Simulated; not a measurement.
# Ba4Te4Zn2, PBE: a self-consistent calculation at fixed positions

Program: an electronic-structure code (development build), plane waves with its own PAW datasets. The cell is a known structure type with other elements put in, at an estimated volume. It was generated, and needn't be a real material.

## Input

Lengths are in Å, energies in eV and positions fractional. Keys for the starting density, mixing and convergence are left out.

```yaml
crystal:
  lattice:
    - [0.0, 0.0, 7.10638]
    - [7.21543, -3.671737, 3.55319]
    - [7.21543, 3.671737, -3.55319]
  atoms:
    - { symbol: Ba, position: [0.29777, 0.06494, 0.66048] }
    - { symbol: Ba, position: [0.70223, 0.93506, 0.33952] }
    - { symbol: Ba, position: [0.20223, 0.66048, 0.06494] }
    - { symbol: Ba, position: [0.79777, 0.33952, 0.93506] }
    - { symbol: Te, position: [0.29336, 0.81765, 0.40437] }
    - { symbol: Te, position: [0.70664, 0.18235, 0.59563] }
    - { symbol: Te, position: [0.20664, 0.40437, 0.81765] }
    - { symbol: Te, position: [0.79336, 0.59563, 0.18235] }
    - { symbol: Zn, position: [0.25, 0.5, 0.5] }
    - { symbol: Zn, position: [0.75, 0.5, 0.5] }
kpoints:
  mp_grid: { grid: [4, 3, 3], shift: [0.0, 0.5, 0.5] }
magnetization:
  spin_polarized: false
scf:
  occupations: { method: fermi_dirac }
  lower_state_search: "off"
hamiltonian:
  pseudopotentials: { kind: paw }
  xc: pbe
basis:
  ecutwfc: 420
```

## Result

- Free energy: -58366.3954 eV per cell, -5836.6395 eV per atom (its zero depends on the PAW datasets)
- Energy extrapolated to zero smearing: -58366.3047 eV per cell
- Valence electrons: 128
- k-points at the start of the run: 14
- Spin: not polarised

Electrons near each atom are the smooth valence density's integral over a sphere (radii in Å: Ba 1.40, Te 1.40, Zn 1.40). The spheres may overlap, only waves up to 11 Å⁻¹ are summed, and the values aren't ionic charges.

| Atom | Electrons |
|---|---|
| Ba 1 | 7.34 |
| Ba 2 | 7.34 |
| Ba 3 | 7.34 |
| Ba 4 | 7.34 |
| Te 5 | 14.12 |
| Te 6 | 14.12 |
| Te 7 | 14.12 |
| Te 8 | 14.12 |
| Zn 9 | 11.21 |
| Zn 10 | 11.21 |

Long-wave Fourier components of the smooth valence density, as its integral over the cell times exp(-iG·r), in electrons:

| h k l | d, Å | Re | Im |
|---|---|---|---|
| 0 1 1 | 7.215 | 27.4 | 0.00 |
| 0 0 1 | 6.545 | -27.8 | 0.00 |
| 0 1 0 | 6.545 | -27.8 | 0.00 |
| 1 1 1 | 4.168 | -24.8 | 0.00 |
| 1 0 -2 | 4.168 | -24.9 | 0.00 |
| 1 2 0 | 4.168 | 24.9 | 0.00 |
| 1 -1 -1 | 4.168 | 24.8 | 0.00 |
| 0 1 2 | 4.024 | -18.3 | 0.00 |
| 0 2 1 | 4.024 | -18.3 | 0.00 |
| 0 1 -1 | 3.672 | -34.5 | 0.00 |
| 0 2 2 | 3.608 | -39.7 | 0.00 |
| 2 1 -1 | 3.553 | 42.4 | 0.00 |
| 0 0 2 | 3.272 | 13.5 | 0.00 |
| 0 2 0 | 3.272 | 13.5 | 0.00 |

This state isn't known to be the ground state.
